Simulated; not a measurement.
# Ti2Cl4, PBE +U: a self-consistent calculation at fixed positions

Program: an electronic-structure code (development build), plane waves with its own PAW datasets. The cell is a known structure type with other elements put in, at an estimated volume. It was generated, and needn't be a real material.

## Input

Lengths are in Å, energies in eV and positions fractional. Keys for the starting density, mixing and convergence are left out.

```yaml
crystal:
  lattice:
    - [6.16600285, 0.0, 0.0]
    - [0.0, 6.16600285, 0.0]
    - [0.0, 0.0, 4.05323231]
  atoms:
    - { symbol: Ti, position: [0.0, 0.0, 0.0], spin: 2.0 }
    - { symbol: Ti, position: [0.5, 0.5, 0.5], spin: 2.0 }
    - { symbol: Cl, position: [0.304, 0.304, 0.0] }
    - { symbol: Cl, position: [0.696, 0.696, 0.0] }
    - { symbol: Cl, position: [0.804, 0.196, 0.5] }
    - { symbol: Cl, position: [0.196, 0.804, 0.5] }
kpoints:
  mp_grid: { grid: [3, 3, 5], shift: [0.0, 0.0, 0.0] }
magnetization:
  spin_polarized: true
scf:
  occupations: { method: gaussian, width: 0.015 }
hamiltonian:
  pseudopotentials: { kind: paw }
  xc: pbe
  hubbard:
    projectors: all-electron-ortho-atomic
    sites: [{ species: Ti, l: d, u_eff: 3.36 }]
basis:
  ecutwfc: 420
```

## Result

- Free energy: -9322.9637 eV per cell, -1553.8273 eV per atom (its zero depends on the PAW datasets)
- Energy extrapolated to zero smearing: -9322.9637 eV per cell
- Valence electrons: 52
- k-points at the start of the run: 9
- Spin: collinear
- Total spin moment of the cell: about 4.0 μB

Electrons near each atom are the smooth valence density's integral over a sphere (radii in Å: Ti 1.40, Cl 1.28). The spheres may overlap, only waves up to 11 Å⁻¹ are summed, and the values aren't ionic charges. The spin moments are the program's own, from other spheres that don't overlap.

| Atom | Electrons | Spin moment, μB |
|---|---|---|
| Ti 1 | 10.50 | 1.64 |
| Ti 2 | 10.50 | 1.64 |
| Cl 3 | 6.26 | -0.01 |
| Cl 4 | 6.26 | -0.01 |
| Cl 5 | 6.26 | -0.01 |
| Cl 6 | 6.26 | -0.01 |

Long-wave Fourier components of the smooth valence density, as its integral over the cell times exp(-iG·r), in electrons:

| h k l | d, Å | Re | Im |
|---|---|---|---|
| 1 1 0 | 4.360 | 20.2 | 0.00 |
| 1 -1 0 | 4.360 | 20.2 | 0.00 |
| 0 1 1 | 3.387 | 10.2 | 0.00 |
| 0 1 -1 | 3.387 | 10.2 | 0.00 |
| 1 0 1 | 3.387 | 10.2 | 0.00 |
| 1 0 -1 | 3.387 | 10.2 | 0.00 |
| 0 2 0 | 3.083 | 3.59 | 0.00 |
| 2 0 0 | 3.083 | 3.59 | 0.00 |
| 1 1 1 | 2.969 | -12.3 | 0.00 |
| 1 1 -1 | 2.969 | -12.3 | 0.00 |
| 1 -1 1 | 2.969 | 12.3 | 0.00 |
| 1 -1 -1 | 2.969 | 12.3 | 0.00 |
| 1 2 0 | 2.757 | 7.34 | 0.00 |
| 1 -2 0 | 2.757 | -7.34 | 0.00 |

This state isn't known to be the ground state.
